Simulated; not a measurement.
# BeF4, PBE: a self-consistent calculation at fixed positions

Program: an electronic-structure code (development build), plane waves with its own PAW datasets. The system is an isolated atom, molecule or cluster in a periodic box.

## Input

Lengths are in Å, energies in eV and positions fractional. Keys for the starting density, mixing and convergence are left out.

```yaml
crystal:
  lattice:
    - [10.100392, 0.0, 0.0]
    - [0.0, 10.100392, 0.0]
    - [0.0, 0.0, 10.100392]
  atoms:
    - { symbol: Be, position: [0.5, 0.5, 0.5] }
    - { symbol: F, position: [0.581836437, 0.581836437, 0.581836437] }
    - { symbol: F, position: [0.581836437, 0.418163563, 0.418163563] }
    - { symbol: F, position: [0.418163563, 0.581836437, 0.418163563] }
    - { symbol: F, position: [0.418163563, 0.418163563, 0.581836437] }
kpoints:
  mp_grid: { grid: [1, 1, 1], shift: [0.0, 0.0, 0.0] }
magnetization:
  spin_polarized: false
scf:
  occupations: { method: fermi_dirac }
  lower_state_search: "off"
hamiltonian:
  pseudopotentials: { kind: paw }
  xc: pbe
basis:
  ecutwfc: 420
```

## Result

- Free energy: -3321.8893 eV per cell, -664.3779 eV per atom (its zero depends on the PAW datasets)
- Energy extrapolated to zero smearing: -3321.6924 eV per cell
- Valence electrons: 30
- k-points at the start of the run: 1
- Spin: not polarised

Electrons near each atom are the smooth valence density's integral over a sphere (radii in Å: Be 1.31, F 0.96). The spheres may overlap, only waves up to 11 Å⁻¹ are summed, and the values aren't ionic charges.

| Atom | Electrons |
|---|---|
| Be 1 | 8.67 |
| F 2 | 6.57 |
| F 3 | 6.57 |
| F 4 | 6.57 |
| F 5 | 6.57 |

Long-wave Fourier components of the smooth valence density, as its integral over the cell times exp(-iG·r), in electrons:

| h k l | d, Å | Re | Im |
|---|---|---|---|
| 0 0 1 | 10.100 | -25.5 | 0.00 |
| 0 1 0 | 10.100 | -25.5 | 0.00 |
| 1 0 0 | 10.100 | -25.5 | 0.00 |
| 0 1 1 | 7.142 | 21.7 | 0.00 |
| 0 1 -1 | 7.142 | 21.7 | 0.00 |
| 1 0 1 | 7.142 | 21.7 | 0.00 |
| 1 0 -1 | 7.142 | 21.7 | 0.00 |
| 1 1 0 | 7.142 | 21.7 | 0.00 |
| 1 -1 0 | 7.142 | 21.7 | 0.00 |
| 1 1 1 | 5.832 | -18.5 | -3.16 |
| 1 1 -1 | 5.832 | -18.5 | 3.16 |
| 1 -1 1 | 5.832 | -18.5 | 3.16 |
| 1 -1 -1 | 5.832 | -18.5 | -3.16 |
| 0 0 2 | 5.050 | 14.3 | 0.00 |

This state isn't known to be the ground state.
